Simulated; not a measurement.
# Bi4Pt6S4, r2SCAN: a self-consistent calculation at fixed positions

Program: an electronic-structure code (development build), plane waves with its own PAW datasets. The cell is strained, with displaced atoms. It was generated, and needn't be a real material.

## Input

Lengths are in Å, energies in eV and positions fractional. Keys for the starting density, mixing and convergence are left out.

```yaml
crystal:
  lattice:
    - [-4.171422, 4.208642, 4.236647]
    - [4.202287, -4.204868, 4.263739]
    - [4.206396, 4.239843, -4.232874]
  atoms:
    - { symbol: Bi, position: [0.50808, 0.020652, 0.512798] }
    - { symbol: Bi, position: [0.975126, 0.969915, 0.004085] }
    - { symbol: Bi, position: [0.000545, 0.492326, 0.495181] }
    - { symbol: Bi, position: [0.495831, 0.510288, 0.004024] }
    - { symbol: Pt, position: [0.254722, 0.548741, 0.342279] }
    - { symbol: Pt, position: [0.735474, 0.933073, 0.23744] }
    - { symbol: Pt, position: [0.296819, 0.2316, 0.499302] }
    - { symbol: Pt, position: [0.20386, 0.747418, 0.973859] }
    - { symbol: Pt, position: [0.534911, 0.275452, 0.243211] }
    - { symbol: Pt, position: [0.978663, 0.224039, 0.791703] }
    - { symbol: S, position: [0.948024, 0.475564, 0.948197] }
    - { symbol: S, position: [0.999843, 0.989657, 0.544761] }
    - { symbol: S, position: [0.527021, 0.541418, 0.55531] }
    - { symbol: S, position: [0.468006, 0.991452, 0.914238] }
kpoints:
  mp_grid: { grid: [3, 3, 3], shift: [0.0, 0.5, 0.5] }
magnetization:
  spin_polarized: false
scf:
  occupations: { method: fermi_dirac }
  lower_state_search: "off"
hamiltonian:
  pseudopotentials: { kind: paw }
  xc: r2scan
basis:
  ecutwfc: 500
```

## Result

- Free energy: -128488.5610 eV per cell, -9177.7544 eV per atom (its zero depends on the PAW datasets)
- Energy extrapolated to zero smearing: -128488.4988 eV per cell
- Valence electrons: 192
- k-points at the start of the run: 14
- Spin: not polarised

Electrons near each atom are the smooth valence density's integral over a sphere (radii in Å: Bi 1.40, Pt 1.40, S 1.32). The spheres may overlap, only waves up to 11 Å⁻¹ are summed, and the values aren't ionic charges.

| Atom | Electrons |
|---|---|
| Bi 1 | 12.85 |
| Bi 2 | 12.77 |
| Bi 3 | 12.86 |
| Bi 4 | 12.79 |
| Pt 5 | 17.31 |
| Pt 6 | 17.15 |
| Pt 7 | 17.32 |
| Pt 8 | 17.26 |
| Pt 9 | 17.03 |
| Pt 10 | 17.80 |
| S 11 | 6.31 |
| S 12 | 5.80 |
| S 13 | 5.92 |
| S 14 | 5.35 |

Long-wave Fourier components of the smooth valence density, as its integral over the cell times exp(-iG·r), in electrons:

| h k l | d, Å | Re | Im |
|---|---|---|---|
| 0 1 0 | 6.000 | 0.92 | -17.7 |
| 1 0 0 | 5.995 | -1.97 | -21.0 |
| 0 1 -1 | 5.990 | 0.14 | 22.4 |
| 0 0 1 | 5.984 | -3.23 | -19.8 |
| 1 0 -1 | 5.956 | 6.39 | -18.6 |
| 1 -1 0 | 5.935 | -0.36 | 18.3 |
| 1 1 -1 | 4.250 | 2.89 | -9.12 |
| 1 -1 1 | 4.224 | 2.18 | -5.98 |
| 1 -1 -1 | 4.204 | 5.88 | 2.44 |
| 1 1 0 | 3.475 | 5.59 | 28.3 |
| 1 0 1 | 3.465 | 14.5 | 32.9 |
| 0 2 -1 | 3.463 | -20.0 | 25.6 |
| 0 1 1 | 3.460 | 11.1 | 25.3 |
| 1 1 -2 | 3.456 | -1.38 | -10.8 |

This state isn't known to be the ground state.
